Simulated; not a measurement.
# CaF6Pb, r2SCAN: a self-consistent calculation at fixed positions

Program: an electronic-structure code (development build), plane waves with its own PAW datasets. The cell is a known structure type with other elements put in, then strained and with its atoms displaced. It was generated, and needn't be a real material.

## Input

Lengths are in Å, energies in eV and positions fractional. Keys for the starting density, mixing and convergence are left out.

```yaml
crystal:
  lattice:
    - [2.983817, 1.716068, 4.924472]
    - [-3.015642, 1.720412, 4.942426]
    - [-2.995968, -5.173401, 0.016346]
  atoms:
    - { symbol: Ca, position: [0.017624, 0.511476, 0.511469] }
    - { symbol: F, position: [0.499347, 0.693363, 0.277075] }
    - { symbol: F, position: [0.009234, 0.218454, 0.718773] }
    - { symbol: F, position: [0.891569, 0.252221, 0.215976] }
    - { symbol: F, position: [0.565748, 0.264956, 0.777365] }
    - { symbol: F, position: [0.048043, 0.772062, 0.777339] }
    - { symbol: F, position: [0.010266, 0.777872, 0.28058] }
    - { symbol: Pb, position: [0.004425, 0.97785, 0.014091] }
kpoints:
  mp_grid: { grid: [4, 4, 4], shift: [0.0, 0.0, 0.0] }
magnetization:
  spin_polarized: false
scf:
  occupations: { method: fermi_dirac }
  lower_state_search: "off"
hamiltonian:
  pseudopotentials: { kind: paw }
  xc: r2scan
basis:
  ecutwfc: 500
```

## Result

- Free energy: -18604.9983 eV per cell, -2325.6248 eV per atom (its zero depends on the PAW datasets)
- Energy extrapolated to zero smearing: -18604.9983 eV per cell
- Valence electrons: 66
- k-points at the start of the run: 36
- Spin: not polarised

Electrons near each atom are the smooth valence density's integral over a sphere (radii in Å: Ca 1.40, F 0.96, Pb 1.40). The spheres may overlap, only waves up to 11 Å⁻¹ are summed, and the values aren't ionic charges.

| Atom | Electrons |
|---|---|
| Ca 1 | 8.57 |
| F 2 | 6.72 |
| F 3 | 6.71 |
| F 4 | 6.71 |
| F 5 | 6.80 |
| F 6 | 6.80 |
| F 7 | 6.81 |
| Pb 8 | 12.49 |

Long-wave Fourier components of the smooth valence density, as its integral over the cell times exp(-iG·r), in electrons:

| h k l | d, Å | Re | Im |
|---|---|---|---|
| 1 1 0 | 4.936 | 17.8 | 2.59 |
| 0 1 0 | 4.907 | 3.06 | 1.44 |
| 0 0 1 | 4.890 | 2.73 | -0.31 |
| 1 0 -1 | 4.886 | -0.86 | 0.27 |
| 0 1 1 | 4.261 | 28.3 | -0.19 |
| 1 0 0 | 4.245 | 27.9 | 2.81 |
| 1 1 -1 | 4.236 | 26.7 | 3.99 |
| 1 2 0 | 3.020 | 2.07 | 0.96 |
| 1 1 1 | 3.015 | 5.38 | -0.45 |
| 2 1 -1 | 3.004 | -0.01 | 4.25 |
| 1 -1 -1 | 3.000 | 1.88 | -1.97 |
| 0 1 -1 | 2.993 | 2.28 | -2.70 |
| 1 0 -2 | 2.989 | 2.44 | 1.81 |
| 1 2 1 | 2.579 | 5.78 | 1.33 |

This state isn't known to be the ground state.
